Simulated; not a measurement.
# S15Ti4SeZr4, r2SCAN: a self-consistent calculation at fixed positions

Program: an electronic-structure code (development build), plane waves with its own PAW datasets. The cell is a crystal's, with a point defect. It was generated, and needn't be a real material.

## Input

Lengths are in Å, energies in eV and positions fractional. Keys for the starting density, mixing and convergence are left out.

```yaml
crystal:
  lattice:
    - [5.703033, 3.443454, 0.072644]
    - [-5.689164, 3.543152, 5.818193]
    - [5.826055, -3.52523, 5.94227]
  atoms:
    - { symbol: S, position: [0.649539, 0.861662, 0.464625] }
    - { symbol: S, position: [0.614653, 0.341005, 0.978288] }
    - { symbol: S, position: [0.141621, 0.105671, 0.231953] }
    - { symbol: S, position: [0.130108, 0.588713, 0.726086] }
    - { symbol: S, position: [0.879157, 0.412724, 0.267014] }
    - { symbol: S, position: [0.891007, 0.90636, 0.766812] }
    - { symbol: S, position: [0.382205, 0.644611, 0.024655] }
    - { symbol: S, position: [0.367342, 0.146695, 0.522529] }
    - { symbol: Ti, position: [0.002751, 0.015004, 0.000747] }
    - { symbol: Ti, position: [0.009712, 0.511018, 0.512936] }
    - { symbol: Ti, position: [0.500799, 0.755938, 0.257107] }
    - { symbol: Ti, position: [0.509151, 0.254103, 0.738866] }
    - { symbol: S, position: [0.398689, 0.465707, 0.341856] }
    - { symbol: Se, position: [0.365034, 0.965024, 0.848801] }
    - { symbol: S, position: [0.881411, 0.730298, 0.10829] }
    - { symbol: S, position: [0.863028, 0.213838, 0.59552] }
    - { symbol: S, position: [0.101133, 0.763026, 0.409894] }
    - { symbol: S, position: [0.158674, 0.279014, 0.890129] }
    - { symbol: S, position: [0.633925, 0.020167, 0.140717] }
    - { symbol: S, position: [0.61798, 0.537776, 0.646003] }
    - { symbol: Zr, position: [0.241921, 0.378672, 0.125856] }
    - { symbol: Zr, position: [0.247292, 0.882711, 0.620239] }
    - { symbol: Zr, position: [0.767078, 0.115244, 0.389985] }
    - { symbol: Zr, position: [0.755642, 0.622149, 0.884656] }
kpoints:
  mp_grid: { grid: [3, 2, 2], shift: [0.0, 0.5, 0.5] }
magnetization:
  spin_polarized: false
scf:
  occupations: { method: fermi_dirac }
  lower_state_search: "off"
hamiltonian:
  pseudopotentials: { kind: paw }
  xc: r2scan
basis:
  ecutwfc: 500
```

## Result

- Free energy: -45897.0286 eV per cell, -1912.3762 eV per atom (its zero depends on the PAW datasets)
- Energy extrapolated to zero smearing: -45897.0060 eV per cell
- Valence electrons: 202
- k-points at the start of the run: 6
- Spin: not polarised

Electrons near each atom are the smooth valence density's integral over a sphere (radii in Å: S 1.32, Ti 1.40, Se 1.40, Zr 1.40). The spheres may overlap, only waves up to 11 Å⁻¹ are summed, and the values aren't ionic charges.

| Atom | Electrons |
|---|---|
| S 1 | 5.62 |
| S 2 | 5.47 |
| S 3 | 5.47 |
| S 4 | 5.47 |
| S 5 | 5.39 |
| S 6 | 5.51 |
| S 7 | 5.54 |
| S 8 | 5.49 |
| Ti 9 | 11.01 |
| Ti 10 | 10.94 |
| Ti 11 | 10.91 |
| Ti 12 | 11.06 |
| S 13 | 5.34 |
| Se 14 | 15.28 |
| S 15 | 5.40 |
| S 16 | 5.66 |
| S 17 | 5.47 |
| S 18 | 5.55 |
| S 19 | 5.40 |
| S 20 | 5.33 |
| Zr 21 | 10.40 |
| Zr 22 | 10.43 |
| Zr 23 | 10.57 |
| Zr 24 | 10.20 |

Long-wave Fourier components of the smooth valence density, as its integral over the cell times exp(-iG·r), in electrons:

| h k l | d, Å | Re | Im |
|---|---|---|---|
| 0 0 1 | 8.439 | 3.50 | 8.28 |
| 0 1 0 | 8.360 | 10.2 | 1.95 |
| 0 1 -1 | 6.001 | 3.17 | -7.28 |
| 1 0 0 | 5.918 | -4.60 | -7.52 |
| 0 1 1 | 5.879 | 5.04 | 7.47 |
| 1 0 1 | 5.848 | 2.33 | -10.1 |
| 1 -1 0 | 5.738 | -4.42 | -5.40 |
| 1 -1 1 | 5.729 | 75.4 | -11.1 |
| 1 1 0 | 4.250 | -4.77 | -5.56 |
| 1 0 -1 | 4.228 | -10.8 | -0.30 |
| 0 0 2 | 4.220 | -0.50 | 5.93 |
| 1 1 1 | 4.202 | 2.03 | -8.70 |
| 0 2 0 | 4.180 | 11.7 | 1.62 |
| 1 0 2 | 4.152 | 12.4 | -2.30 |

This state isn't known to be the ground state.
